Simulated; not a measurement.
# Y2Ba2Fe4O10, PBE +U: a self-consistent calculation at fixed positions

Program: an electronic-structure code (development build), plane waves with its own PAW datasets. The cell matches entry 4313212 of the Crystallography Open Database, at 1.034 times its volume per atom.

## Input

Lengths are in Å, energies in eV and positions fractional. Keys for the starting density, mixing and convergence are left out.

```yaml
crystal:
  lattice:
    - [3.97691671, 0.0, 7.64908963]
    - [0.0, 3.95683638, 0.0]
    - [3.97691671, 0.0, -7.64908963]
  atoms:
    - { symbol: "Y", position: [0.25, 0.0, 0.75] }
    - { symbol: "Y", position: [0.75, 0.0, 0.25] }
    - { symbol: Ba, position: [0.0, 0.0, 0.0] }
    - { symbol: Ba, position: [0.5, 0.0, 0.5] }
    - { symbol: Fe, position: [0.381995, 0.5, 0.118005], spin: 4.0 }
    - { symbol: Fe, position: [0.881995, 0.5, 0.618005], spin: 4.0 }
    - { symbol: Fe, position: [0.118005, 0.5, 0.381995], spin: 4.0 }
    - { symbol: Fe, position: [0.618005, 0.5, 0.881995], spin: 4.0 }
    - { symbol: O, position: [0.25, 0.5, 0.25] }
    - { symbol: O, position: [0.75, 0.5, 0.75] }
    - { symbol: O, position: [0.40685, 0.0, 0.09315] }
    - { symbol: O, position: [0.90685, 0.0, 0.59315] }
    - { symbol: O, position: [0.09315, 0.0, 0.40685] }
    - { symbol: O, position: [0.59315, 0.0, 0.90685] }
    - { symbol: O, position: [0.15635, 0.5, 0.84365] }
    - { symbol: O, position: [0.65635, 0.5, 0.34365] }
    - { symbol: O, position: [0.34365, 0.5, 0.65635] }
    - { symbol: O, position: [0.84365, 0.5, 0.15635] }
kpoints:
  mp_grid: { grid: [3, 5, 3], shift: [0.5, 0.5, 0.5] }
magnetization:
  spin_polarized: true
scf:
  occupations: { method: fermi_dirac }
  lower_state_search: full
hamiltonian:
  pseudopotentials: { kind: paw }
  xc: pbe
  hubbard:
    projectors: all-electron-ortho-atomic
    sites: [{ species: Fe, l: d, u: 5.44, j: 0.41 }]
basis:
  ecutwfc: 420
```

## Result

- Free energy: -43199.3814 eV per cell, -2399.9656 eV per atom (its zero depends on the PAW datasets)
- Energy extrapolated to zero smearing: -43199.3750 eV per cell
- Valence electrons: 166
- k-points at the start of the run: 23 (the crystal's symmetry wasn't imposed)
- Spin: collinear
- Total spin moment of the cell: about 0.0 μB

Electrons near each atom are the smooth valence density's integral over a sphere (radii in Å: Y 1.40, Ba 1.40, Fe 1.40, O 0.95). The spheres may overlap, only waves up to 11 Å⁻¹ are summed, and the values aren't ionic charges. The spin moments are the program's own, from other spheres that don't overlap.

| Atom | Electrons | Spin moment, μB |
|---|---|---|
| Y 1 | 8.83 | 0.00 |
| Y 2 | 8.83 | 0.00 |
| Ba 3 | 7.38 | 0.00 |
| Ba 4 | 7.38 | 0.00 |
| Fe 5 | 15.72 | -3.59 |
| Fe 6 | 15.72 | 3.59 |
| Fe 7 | 15.72 | -3.59 |
| Fe 8 | 15.72 | 3.59 |
| O 9 | 5.66 | -0.22 |
| O 10 | 5.66 | 0.22 |
| O 11 | 5.71 | -0.14 |
| O 12 | 5.71 | 0.14 |
| O 13 | 5.71 | -0.14 |
| O 14 | 5.71 | 0.14 |
| O 15 | 5.70 | 0.00 |
| O 16 | 5.70 | 0.00 |
| O 17 | 5.70 | 0.00 |
| O 18 | 5.70 | 0.00 |

Long-wave Fourier components of the smooth valence density, as the integral over the cell of the density times exp(-iG·r), in electrons:

| h k l | d, Å | Re | Im |
|---|---|---|---|
| 1 0 -1 | 7.649 | -14.2 | 0.00 |
| 1 0 1 | 3.977 | -37.4 | 0.00 |
| 0 1 0 | 3.957 | -37.4 | 0.00 |
| 2 0 -2 | 3.825 | -44.8 | 0.00 |
| 0 0 2 | 3.529 | -9.00 | 0.00 |
| 2 0 0 | 3.529 | -9.00 | 0.00 |
| 1 1 -1 | 3.514 | -9.23 | 0.00 |
| 1 -1 -1 | 3.514 | -9.23 | 0.00 |
| 1 1 1 | 2.805 | 32.9 | 0.00 |
| 1 -1 1 | 2.805 | 32.9 | 0.00 |
| 1 0 -3 | 2.757 | 48.7 | 0.00 |
| 3 0 -1 | 2.757 | 48.7 | 0.00 |
| 2 1 -2 | 2.750 | 48.9 | 0.00 |
| 2 -1 -2 | 2.750 | 48.9 | 0.00 |

This state isn't known to be the ground state.
